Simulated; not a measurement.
# Zn2Si2Eu2, r2SCAN: a self-consistent calculation at fixed positions

Program: an electronic-structure code (development build), plane waves with its own PAW datasets. The cell matches entry 1527808 of the Crystallography Open Database, at 0.971 times its volume per atom.

## Input

Lengths are in Å, energies in eV and positions fractional. Keys for the starting density, mixing and convergence are left out.

```yaml
crystal:
  lattice:
    - [2.130221, 3.689649, 0.0]
    - [-2.130221, 3.689649, 0.0]
    - [0.0, 0.0, 8.532766]
  atoms:
    - { symbol: Zn, position: [0.3333, 0.3334, 0.25] }
    - { symbol: Zn, position: [0.6666, 0.6667, 0.75] }
    - { symbol: Si, position: [0.3333, 0.3334, 0.75] }
    - { symbol: Si, position: [0.6666, 0.6667, 0.25] }
    - { symbol: Eu, position: [0.0, 0.0, 0.0] }
    - { symbol: Eu, position: [0.0, 0.0, 0.5] }
kpoints:
  mp_grid: { grid: [5, 5, 2], shift: [0.0, 0.0, 0.5] }
magnetization:
  spin_polarized: false
scf:
  occupations: { method: fermi_dirac, width: 0.077 }
  lower_state_search: standard
hamiltonian:
  pseudopotentials: { kind: paw }
  xc: r2scan
basis:
  ecutwfc: 500
```

## Result

- Free energy: -25478.6454 eV per cell, -4246.4409 eV per atom (its zero depends on the PAW datasets)
- Energy extrapolated to zero smearing: -25478.5411 eV per cell
- Valence electrons: 66
- k-points at the start of the run: 25 (the crystal's symmetry wasn't imposed)
- Spin: not polarised

Electrons near each atom are the smooth valence density's integral over a sphere (radii in Å: Zn 1.40, Si 1.40, Eu 1.40). The spheres may overlap, only waves up to 11 Å⁻¹ are summed, and the values aren't ionic charges.

| Atom | Electrons |
|---|---|
| Zn 1 | 11.49 |
| Zn 2 | 11.49 |
| Si 3 | 3.33 |
| Si 4 | 3.33 |
| Eu 5 | 14.64 |
| Eu 6 | 14.64 |

Long-wave Fourier components of the smooth valence density, as its integral over the cell times exp(-iG·r), in electrons:

| h k l | d, Å | Re | Im |
|---|---|---|---|
| 0 0 2 | 4.266 | 0.46 | 0.00 |
| 0 1 0 | 3.690 | 11.3 | 0.00 |
| 1 0 0 | 3.690 | 11.3 | 0.00 |
| 1 1 0 | 3.690 | 11.3 | 0.00 |
| 0 1 1 | 3.387 | -13.0 | 0.00 |
| 0 1 -1 | 3.387 | 13.0 | 0.00 |
| 1 0 1 | 3.387 | -13.0 | 0.00 |
| 1 0 -1 | 3.387 | 13.0 | 0.00 |
| 1 1 1 | 3.387 | 13.0 | 0.00 |
| 1 1 -1 | 3.387 | -13.0 | 0.00 |
| 0 1 2 | 2.791 | 26.8 | 0.00 |
| 0 1 -2 | 2.791 | 26.8 | 0.00 |
| 1 0 2 | 2.791 | 26.8 | 0.00 |
| 1 0 -2 | 2.791 | 26.8 | 0.00 |

This state isn't known to be the ground state.
